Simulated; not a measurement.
# Zn4S4, a composed functional: a self-consistent calculation at fixed positions

Program: an electronic-structure code (development build), plane waves with its own PAW datasets. The cell is strained, with displaced atoms. It was generated, and needn't be a real material.

## Input

Lengths are in Å, energies in eV and positions fractional. Keys for the starting density, mixing and convergence are left out.

```yaml
crystal:
  lattice:
    - [1.928985, 3.212344, -0.000404]
    - [-1.893892, 3.192083, 0.001494]
    - [-0.006202, 0.002055, 12.50573]
  atoms:
    - { symbol: Zn, position: [0.989699, 0.019981, 0.002445] }
    - { symbol: Zn, position: [0.013274, 0.999932, 0.49649] }
    - { symbol: Zn, position: [0.334249, 0.339705, 0.253213] }
    - { symbol: Zn, position: [0.653256, 0.66333, 0.75181] }
    - { symbol: S, position: [0.010523, 0.988355, 0.184449] }
    - { symbol: S, position: [0.989907, 0.9993, 0.685884] }
    - { symbol: S, position: [0.319729, 0.334938, 0.440322] }
    - { symbol: S, position: [0.669009, 0.67479, 0.929511] }
kpoints:
  mp_grid: { grid: [6, 6, 2], shift: [0.5, 0.0, 0.0] }
magnetization:
  spin_polarized: false
scf:
  occupations: { method: fermi_dirac }
  lower_state_search: "off"
hamiltonian:
  pseudopotentials: { kind: paw }
  xc:
    exchange: { pbe: { weight: 1.0, kappa: 1.116, mu: 0.2003 } }
    correlation: pbe
basis:
  ecutwfc: 420
```

## Result

- Free energy: -16858.4784 eV per cell, -2107.3098 eV per atom (its zero depends on the PAW datasets)
- Energy extrapolated to zero smearing: -16858.4784 eV per cell
- Valence electrons: 72
- k-points at the start of the run: 36
- Spin: not polarised

Electrons near each atom are the smooth valence density's integral over a sphere (radii in Å: Zn 1.40, S 1.32). The spheres may overlap, only waves up to 11 Å⁻¹ are summed, and the values aren't ionic charges.

| Atom | Electrons |
|---|---|
| Zn 1 | 11.50 |
| Zn 2 | 11.62 |
| Zn 3 | 11.50 |
| Zn 4 | 11.61 |
| S 5 | 5.49 |
| S 6 | 5.47 |
| S 7 | 5.54 |
| S 8 | 5.50 |

Long-wave Fourier components of the smooth valence density, as its integral over the cell times exp(-iG·r), in electrons:

| h k l | d, Å | Re | Im |
|---|---|---|---|
| 0 0 1 | 12.506 | -0.20 | -0.03 |
| 0 0 2 | 6.253 | -0.06 | 0.82 |
| 0 0 3 | 4.169 | -0.50 | -0.91 |
| 1 0 0 | 3.298 | 11.5 | -0.65 |
| 0 1 0 | 3.267 | 11.4 | -0.68 |
| 1 1 0 | 3.202 | 12.4 | -1.27 |
| 1 0 -1 | 3.190 | 17.0 | 7.21 |
| 1 0 1 | 3.188 | -17.1 | 5.13 |
| 0 1 1 | 3.162 | -16.4 | 3.71 |
| 0 1 -1 | 3.160 | 16.7 | 4.08 |
| 0 0 4 | 3.126 | 33.6 | 10.5 |
| 1 1 1 | 3.102 | 17.2 | -4.34 |
| 1 1 -1 | 3.102 | -16.9 | -4.46 |
| 1 0 -2 | 2.918 | 20.3 | 5.42 |

This state isn't known to be the ground state.
